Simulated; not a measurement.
# U2, PBE: a self-consistent calculation at fixed positions

Program: an electronic-structure code (development build), plane waves with its own PAW datasets. The cell is a known structure type with other elements put in, at an estimated volume. It was generated, and needn't be a real material.

## Input

Lengths are in Å, energies in eV and positions fractional. Keys for the starting density, mixing and convergence are left out.

```yaml
crystal:
  lattice:
    - [0.0, 0.0, 3.256064]
    - [3.954654, 0.0, 0.0]
    - [0.0, 3.954654, 0.0]
  atoms:
    - { symbol: U, position: [0.0, 0.0, 0.0], spin: 2.0 }
    - { symbol: U, position: [0.5, 0.5, 0.5], spin: 2.0 }
kpoints:
  mp_grid: { grid: [6, 5, 5], shift: [0.0, 0.5, 0.5] }
magnetization:
  spin_polarized: true
scf:
  occupations: { method: fermi_dirac }
hamiltonian:
  pseudopotentials: { kind: paw }
  xc: pbe
basis:
  ecutwfc: 420
```

## Result

- Free energy: -28180.2864 eV per cell, -14090.1432 eV per atom (its zero depends on the PAW datasets)
- Energy extrapolated to zero smearing: -28180.1467 eV per cell
- Valence electrons: 28
- k-points at the start of the run: 24
- Spin: collinear
- Total spin moment of the cell: about 2.5 μB

Electrons near each atom are the smooth valence density's integral over a sphere (radii in Å: U 1.40). The spheres may overlap, only waves up to 11 Å⁻¹ are summed, and the values aren't ionic charges. The spin moments are the program's own, from other spheres that don't overlap.

| Atom | Electrons | Spin moment, μB |
|---|---|---|
| U 1 | 11.11 | 1.11 |
| U 2 | 11.11 | 1.11 |

Long-wave Fourier components of the smooth valence density, as the integral over the cell of the density times exp(-iG·r), in electrons:

| h k l | d, Å | Re | Im |
|---|---|---|---|
| 0 1 1 | 2.796 | 9.52 | 0.00 |
| 0 1 -1 | 2.796 | 9.52 | 0.00 |
| 1 0 1 | 2.514 | 7.54 | 0.00 |
| 1 0 -1 | 2.514 | 7.54 | 0.00 |
| 1 1 0 | 2.514 | 7.54 | 0.00 |
| 1 -1 0 | 2.514 | 7.54 | 0.00 |
| 0 0 2 | 1.977 | 3.77 | 0.00 |
| 0 2 0 | 1.977 | 3.77 | 0.00 |
| 2 0 0 | 1.628 | 1.43 | 0.00 |
| 1 1 2 | 1.554 | 0.92 | 0.00 |
| 1 1 -2 | 1.554 | 0.92 | 0.00 |
| 1 2 1 | 1.554 | 0.92 | 0.00 |
| 1 2 -1 | 1.554 | 0.92 | 0.00 |
| 1 -2 1 | 1.554 | 0.92 | 0.00 |

This state isn't known to be the ground state. An open f shell has many self-consistent states, and a run often ends in a higher one.
